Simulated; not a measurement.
# Co9Dy2, PBE: a self-consistent calculation at fixed positions

Program: an electronic-structure code (development build), plane waves with its own PAW datasets. The cell is a crystal's, with a point defect. It was generated, and needn't be a real material.

## Input

Lengths are in Å, energies in eV and positions fractional. Keys for the starting density, mixing and convergence are left out.

```yaml
crystal:
  lattice:
    - [2.440187, 4.263038, 0.013573]
    - [-2.446586, 4.279421, 4.001877]
    - [2.464723, -4.264516, 3.997134]
  atoms:
    - { symbol: Co, position: [0.391097, 0.709676, 0.371607] }
    - { symbol: Co, position: [0.328236, 0.144209, 0.865956] }
    - { symbol: Co, position: [0.639508, 0.863126, 0.20217] }
    - { symbol: Co, position: [0.612026, 0.382644, 0.687826] }
    - { symbol: Co, position: [0.445166, 0.506554, 0.007785] }
    - { symbol: Co, position: [0.437821, 0.065919, 0.485584] }
    - { symbol: Co, position: [0.503193, 0.255237, 0.224385] }
    - { symbol: Co, position: [0.597374, 0.735538, 0.799694] }
    - { symbol: Co, position: [0.004214, 0.53966, 0.991779] }
    - { symbol: Dy, position: [0.014081, 0.005347, 0.979693] }
    - { symbol: Dy, position: [0.993815, 0.472282, 0.508106] }
kpoints:
  mp_grid: { grid: [4, 3, 3], shift: [0.5, 0.5, 0.0] }
magnetization:
  spin_polarized: false
scf:
  occupations: { method: fermi_dirac }
  lower_state_search: "off"
hamiltonian:
  pseudopotentials: { kind: paw }
  xc: pbe
basis:
  ecutwfc: 420
```

## Result

- Free energy: -67334.1352 eV per cell, -6121.2850 eV per atom (its zero depends on the PAW datasets)
- Energy extrapolated to zero smearing: -67333.0670 eV per cell
- Valence electrons: 193
- k-points at the start of the run: 18
- Spin: not polarised

Electrons near each atom are the smooth valence density's integral over a sphere (radii in Å: Co 1.39, Dy 1.40). The spheres may overlap, only waves up to 11 Å⁻¹ are summed, and the values aren't ionic charges.

| Atom | Electrons |
|---|---|
| Co 1 | 16.68 |
| Co 2 | 16.98 |
| Co 3 | 16.79 |
| Co 4 | 16.88 |
| Co 5 | 17.20 |
| Co 6 | 16.74 |
| Co 7 | 17.01 |
| Co 8 | 17.33 |
| Co 9 | 17.49 |
| Dy 10 | 18.05 |
| Dy 11 | 18.04 |

Long-wave Fourier components of the smooth valence density, as its integral over the cell times exp(-iG·r), in electrons:

| h k l | d, Å | Re | Im |
|---|---|---|---|
| 0 0 1 | 5.833 | 21.0 | 1.06 |
| 0 1 0 | 5.821 | -13.7 | -1.30 |
| 1 1 -1 | 4.268 | -6.97 | 10.3 |
| 0 1 -1 | 4.253 | -5.92 | 14.4 |
| 1 0 0 | 4.240 | -46.4 | -4.39 |
| 1 1 0 | 4.196 | -23.3 | -5.00 |
| 1 0 -1 | 4.175 | 16.0 | -11.6 |
| 0 1 1 | 3.999 | 12.9 | -6.50 |
| 1 2 -1 | 2.995 | 1.79 | -17.5 |
| 1 1 -2 | 2.991 | -26.2 | 8.44 |
| 1 0 1 | 2.979 | 8.06 | 7.24 |
| 1 -1 0 | 2.969 | 2.69 | -9.19 |
| 1 2 0 | 2.924 | 13.2 | -5.74 |
| 1 1 1 | 2.918 | 30.1 | 11.5 |

This state isn't known to be the ground state.
